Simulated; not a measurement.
# Pd4Fe3Ge4, r2SCAN with spin-orbit coupling: a self-consistent calculation at fixed positions

Program: an electronic-structure code (development build), plane waves with its own PAW datasets. The cell is a known structure type with other elements put in, then strained and with its atoms displaced. It was generated, and needn't be a real material.

## Input

Lengths are in Å, energies in eV and positions fractional. Keys for the starting density, mixing and convergence are left out.

```yaml
crystal:
  lattice:
    - [0.074123, -0.003217, 3.989234]
    - [6.669905, -3.46205, 2.121041]
    - [6.471912, 3.212789, -1.873531]
  atoms:
    - { symbol: Pd, position: [0.685217, 0.967357, 0.360619] }
    - { symbol: Pd, position: [0.282594, 0.033022, 0.617026] }
    - { symbol: Pd, position: [0.279208, 0.396567, 0.956122] }
    - { symbol: Pd, position: [0.716136, 0.61986, 0.031254] }
    - { symbol: Fe, position: [0.534989, 0.359005, 0.39153] }
    - { symbol: Fe, position: [0.487731, 0.628791, 0.623559] }
    - { symbol: Fe, position: [0.015931, 0.986111, 0.016065] }
    - { symbol: Ge, position: [0.185562, 0.303666, 0.689723] }
    - { symbol: Ge, position: [0.828335, 0.692857, 0.309156] }
    - { symbol: Ge, position: [0.027418, 0.208567, 0.237312] }
    - { symbol: Ge, position: [0.987917, 0.793909, 0.762929] }
kpoints:
  mp_grid: { grid: [5, 3, 3], shift: [0.5, 0.0, 0.5] }
magnetization:
  noncollinear: true
  spin_orbit: true
scf:
  occupations: { method: fermi_dirac, width: 0.0151 }
hamiltonian:
  pseudopotentials: { kind: paw_fr }
  xc: r2scan
basis:
  ecutwfc: 500
```

## Result

- Free energy: -58562.7105 eV per cell, -5323.8828 eV per atom (its zero depends on the PAW datasets)
- Energy extrapolated to zero smearing: -58562.7041 eV per cell
- Valence electrons: 176
- k-points at the start of the run: 23
- Spin: spinor wavefunctions, with every site's spin moment under 0.01 μB

Electrons near each atom are the smooth valence density's integral over a sphere (radii in Å: Pd 1.40, Fe 1.40, Ge 1.40). The spheres may overlap, only waves up to 11 Å⁻¹ are summed, and the values aren't ionic charges.

| Atom | Electrons |
|---|---|
| Pd 1 | 17.64 |
| Pd 2 | 17.71 |
| Pd 3 | 17.54 |
| Pd 4 | 17.54 |
| Fe 5 | 15.23 |
| Fe 6 | 15.23 |
| Fe 7 | 15.02 |
| Ge 8 | 13.06 |
| Ge 9 | 13.17 |
| Ge 10 | 13.43 |
| Ge 11 | 13.36 |

Long-wave Fourier components of the smooth valence density, as its integral over the cell times exp(-iG·r), in electrons:

| h k l | d, Å | Re | Im |
|---|---|---|---|
| 0 1 1 | 6.564 | -20.4 | -0.60 |
| 0 1 0 | 6.037 | 0.21 | 1.62 |
| 0 0 1 | 5.857 | -5.37 | -0.80 |
| 1 1 0 | 3.855 | -12.6 | -1.14 |
| 1 0 -1 | 3.776 | -12.4 | 0.31 |
| 0 2 1 | 3.723 | 1.51 | 1.02 |
| 0 1 2 | 3.597 | -4.44 | -3.66 |
| 1 1 -1 | 3.423 | -0.19 | -0.31 |
| 1 0 0 | 3.421 | 4.82 | -1.73 |
| 0 1 -1 | 3.334 | -2.67 | 7.66 |
| 0 2 2 | 3.282 | 5.39 | -0.90 |
| 1 2 0 | 3.101 | 4.39 | -1.64 |
| 1 1 1 | 3.050 | 4.69 | 3.62 |
| 0 2 0 | 3.019 | 2.24 | 1.26 |

A later search on this cell and these settings reached a state 476 meV per atom lower, so the state above isn't the ground state.
